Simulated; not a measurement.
# Ti2Pd6Eu2, PBE: a self-consistent calculation at fixed positions

Program: an electronic-structure code (development build), plane waves with its own PAW datasets. The cell is disordered. It was generated, and needn't be a real material.

## Input

Lengths are in Å, energies in eV and positions fractional. Keys for the starting density, mixing and convergence are left out.

```yaml
crystal:
  lattice:
    - [5.871332, 0.05798, 0.750258]
    - [0.661267, 5.507607, 0.424584]
    - [-0.398918, 0.730535, 4.789182]
  atoms:
    - { symbol: Ti, position: [0.476754, 0.830413, 0.177013] }
    - { symbol: Ti, position: [0.016463, 0.057793, 0.124438] }
    - { symbol: Pd, position: [0.681394, 0.288824, 0.304993] }
    - { symbol: Pd, position: [0.796123, 0.000683, 0.713962] }
    - { symbol: Pd, position: [0.621687, 0.612035, 0.786419] }
    - { symbol: Pd, position: [0.055702, 0.436564, 0.761987] }
    - { symbol: Pd, position: [0.853423, 0.692717, 0.385065] }
    - { symbol: Pd, position: [0.47323, 0.235868, 0.858048] }
    - { symbol: Eu, position: [0.247126, 0.932366, 0.656372] }
    - { symbol: Eu, position: [0.235594, 0.427757, 0.25419] }
kpoints:
  mp_grid: { grid: [3, 4, 4], shift: [0.0, 0.5, 0.5] }
magnetization:
  spin_polarized: false
scf:
  occupations: { method: fermi_dirac, width: 0.0243 }
  lower_state_search: "off"
hamiltonian:
  pseudopotentials: { kind: paw }
  xc: pbe
basis:
  ecutwfc: 420
```

## Result

- Free energy: -64352.9540 eV per cell, -6435.2954 eV per atom (its zero depends on the PAW datasets)
- Energy extrapolated to zero smearing: -64352.9031 eV per cell
- Valence electrons: 166
- k-points at the start of the run: 24
- Spin: not polarised

Electrons near each atom are the smooth valence density's integral over a sphere (radii in Å: Ti 1.40, Pd 1.40, Eu 1.40). The spheres may overlap, only waves up to 11 Å⁻¹ are summed, and the values aren't ionic charges.

| Atom | Electrons |
|---|---|
| Ti 1 | 11.28 |
| Ti 2 | 11.37 |
| Pd 3 | 17.65 |
| Pd 4 | 17.87 |
| Pd 5 | 17.86 |
| Pd 6 | 17.76 |
| Pd 7 | 17.92 |
| Pd 8 | 17.95 |
| Eu 9 | 15.29 |
| Eu 10 | 15.30 |

Long-wave Fourier components of the smooth valence density, as its integral over the cell times exp(-iG·r), in electrons:

| h k l | d, Å | Re | Im |
|---|---|---|---|
| 1 0 0 | 5.863 | -3.09 | 14.1 |
| 0 1 0 | 5.388 | -4.04 | -7.23 |
| 0 0 1 | 4.747 | -2.26 | 14.1 |
| 1 1 0 | 4.254 | -8.15 | 6.10 |
| 0 1 1 | 4.004 | -0.18 | -5.68 |
| 1 -1 0 | 3.731 | 7.71 | -2.85 |
| 1 0 1 | 3.719 | -12.8 | -12.0 |
| 1 0 -1 | 3.661 | -12.1 | -6.38 |
| 1 1 1 | 3.491 | 7.03 | -9.57 |
| 0 1 -1 | 3.240 | 1.97 | -18.6 |
| 1 -1 -1 | 3.148 | 5.12 | 5.68 |
| 2 0 0 | 2.931 | -4.97 | -7.82 |
| 1 1 -1 | 2.921 | -0.85 | 4.58 |
| 1 -1 1 | 2.758 | 5.01 | 11.8 |

This state isn't known to be the ground state.
